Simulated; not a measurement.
# P8Sb6, a composed functional: a self-consistent calculation at fixed positions

Program: an electronic-structure code (development build), plane waves with its own PAW datasets. The cell is a known structure type with other elements put in, then strained and with its atoms displaced. It was generated, and needn't be a real material.

## Input

Lengths are in Å, energies in eV and positions fractional. Keys for the starting density, mixing and convergence are left out.

```yaml
crystal:
  lattice:
    - [-4.492606, 4.40427, 4.533562]
    - [4.303266, -4.336696, 4.276649]
    - [4.46481, 4.3089, -4.465988]
  atoms:
    - { symbol: P, position: [0.138585, 0.117114, 0.129785] }
    - { symbol: P, position: [0.854548, 0.491463, 0.99464] }
    - { symbol: P, position: [0.551376, 0.021874, 0.383048] }
    - { symbol: P, position: [0.044435, 0.880334, 0.513162] }
    - { symbol: P, position: [0.38906, 0.485219, 0.988542] }
    - { symbol: P, position: [0.621133, 0.602617, 0.586634] }
    - { symbol: P, position: [0.001955, 0.350977, 0.523234] }
    - { symbol: P, position: [0.520039, 0.960043, 0.842807] }
    - { symbol: Sb, position: [0.172584, 0.612077, 0.386437] }
    - { symbol: Sb, position: [0.311187, 0.205634, 0.5617] }
    - { symbol: Sb, position: [0.752194, 0.852377, 0.108632] }
    - { symbol: Sb, position: [0.115314, 0.742694, 0.908833] }
    - { symbol: Sb, position: [0.594534, 0.357151, 0.192077] }
    - { symbol: Sb, position: [0.912677, 0.144204, 0.731261] }
kpoints:
  mp_grid: { grid: [3, 3, 3], shift: [0.5, 0.5, 0.5] }
magnetization:
  spin_polarized: false
scf:
  occupations: { method: fermi_dirac, width: 0.0448 }
  lower_state_search: "off"
hamiltonian:
  pseudopotentials: { kind: paw }
  xc: { exchange: r2scan, correlation: pbe }
basis:
  ecutwfc: 500
```

## Result

- Free energy: -45056.5913 eV per cell, -3218.3280 eV per atom (its zero depends on the PAW datasets)
- Energy extrapolated to zero smearing: -45056.5697 eV per cell
- Valence electrons: 130
- k-points at the start of the run: 14
- Spin: not polarised

Electrons near each atom are the smooth valence density's integral over a sphere (radii in Å: P 1.39, Sb 1.40). The spheres may overlap, only waves up to 11 Å⁻¹ are summed, and the values aren't ionic charges.

| Atom | Electrons |
|---|---|
| P 1 | 4.25 |
| P 2 | 4.26 |
| P 3 | 4.09 |
| P 4 | 4.49 |
| P 5 | 4.34 |
| P 6 | 4.00 |
| P 7 | 4.31 |
| P 8 | 4.10 |
| Sb 9 | 12.92 |
| Sb 10 | 12.95 |
| Sb 11 | 12.84 |
| Sb 12 | 12.84 |
| Sb 13 | 12.92 |
| Sb 14 | 12.87 |

Long-wave Fourier components of the smooth valence density, as its integral over the cell times exp(-iG·r), in electrons:

| h k l | d, Å | Re | Im |
|---|---|---|---|
| 1 0 -1 | 6.348 | -7.29 | 4.03 |
| 1 0 0 | 6.240 | 10.4 | -4.14 |
| 1 -1 0 | 6.196 | 2.82 | -4.57 |
| 0 0 1 | 6.160 | 0.88 | -2.80 |
| 0 1 -1 | 6.146 | -4.88 | 4.27 |
| 0 1 0 | 6.081 | 0.94 | -1.96 |
| 1 1 -1 | 4.402 | -4.60 | 1.14 |
| 1 -1 -1 | 4.381 | 9.68 | -3.48 |
| 1 -1 1 | 4.356 | -7.31 | -4.23 |
| 2 0 -1 | 3.660 | 21.2 | -16.1 |
| 2 -1 -1 | 3.646 | -10.5 | 12.6 |
| 2 -1 0 | 3.618 | -21.8 | 22.6 |
| 1 1 -2 | 3.615 | -5.53 | -3.72 |
| 1 0 -2 | 3.612 | -18.6 | -29.2 |

This state isn't known to be the ground state.
